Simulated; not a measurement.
# Sr2CuAs2Cl2, PBE +U with spin-orbit coupling: a self-consistent calculation at fixed positions

Program: an electronic-structure code (development build), plane waves with its own PAW datasets. The cell is a known structure type with other elements put in, at an estimated volume. It was generated, and needn't be a real material.

## Input

Lengths are in Å, energies in eV and positions fractional. Keys for the starting density, mixing and convergence are left out.

```yaml
crystal:
  lattice:
    - [0.0, 4.235237, 0.0]
    - [4.235237, 0.0, 0.0]
    - [2.117619, 2.117619, -8.320244]
  atoms:
    - { symbol: Sr, position: [0.3922, 0.3922, 0.2156] }
    - { symbol: Sr, position: [0.6078, 0.6078, 0.7844] }
    - { symbol: Cu, position: [0.0, 0.0, 0.0], spin: 1, spin_axis: [0.23947, 0.23947, -0.94091] }
    - { symbol: As, position: [0.5, 0.0, 0.0] }
    - { symbol: As, position: [0.0, 0.5, 0.0] }
    - { symbol: Cl, position: [0.1832, 0.1832, 0.6336] }
    - { symbol: Cl, position: [0.8168, 0.8168, 0.3664] }
kpoints:
  mp_grid: { grid: [5, 5, 2], shift: [0.5, 0.5, 0.0] }
magnetization:
  noncollinear: true
  spin_orbit: true
scf:
  occupations: { method: fermi_dirac }
hamiltonian:
  pseudopotentials: { kind: paw_fr }
  xc: pbe
  hubbard:
    projectors: all-electron-ortho-atomic
    sites: [{ species: Cu, l: d, u_eff: 1.36 }]
basis:
  ecutwfc: 420
```

## Result

- Free energy: -25590.7683 eV per cell, -3655.8240 eV per atom (its zero depends on the PAW datasets)
- Energy extrapolated to zero smearing: -25590.7535 eV per cell
- Valence electrons: 83
- k-points at the start of the run: 18
- Spin: spinor wavefunctions, with every site's spin moment under 0.01 μB

Electrons near each atom are the smooth valence density's integral over a sphere (radii in Å: Sr 1.40, Cu 1.40, As 1.40, Cl 1.28). The spheres may overlap, only waves up to 11 Å⁻¹ are summed, and the values aren't ionic charges.

| Atom | Electrons |
|---|---|
| Sr 1 | 8.21 |
| Sr 2 | 8.21 |
| Cu 3 | 19.70 |
| As 4 | 14.81 |
| As 5 | 14.81 |
| Cl 6 | 6.20 |
| Cl 7 | 6.20 |

Eigenvalues of the Hubbard occupation matrices (spin and orbital together):

- Cu 3 3d: 0.88 0.88 0.99 0.99 0.99 0.99 0.99 0.99 0.99 0.99

Long-wave Fourier components of the smooth valence density, as its integral over the cell times exp(-iG·r), in electrons:

| h k l | d, Å | Re | Im |
|---|---|---|---|
| 0 0 1 | 8.320 | 41.6 | 0.00 |
| 0 0 2 | 4.160 | 27.7 | 0.00 |
| 0 1 1 | 4.104 | 10.5 | 0.00 |
| 1 0 1 | 4.104 | 10.5 | 0.00 |
| 0 1 0 | 4.104 | 10.5 | 0.00 |
| 1 0 0 | 4.104 | 10.5 | 0.00 |
| 0 1 2 | 3.366 | 12.0 | 0.00 |
| 1 0 2 | 3.366 | 12.0 | 0.00 |
| 0 1 -1 | 3.366 | 12.0 | 0.00 |
| 1 0 -1 | 3.366 | 12.0 | 0.00 |
| 1 -1 0 | 2.995 | 10.5 | 0.00 |
| 1 1 1 | 2.995 | 10.5 | 0.00 |
| 1 1 2 | 2.818 | -7.74 | 0.00 |
| 1 -1 1 | 2.818 | -7.74 | 0.00 |

This state isn't known to be the ground state.
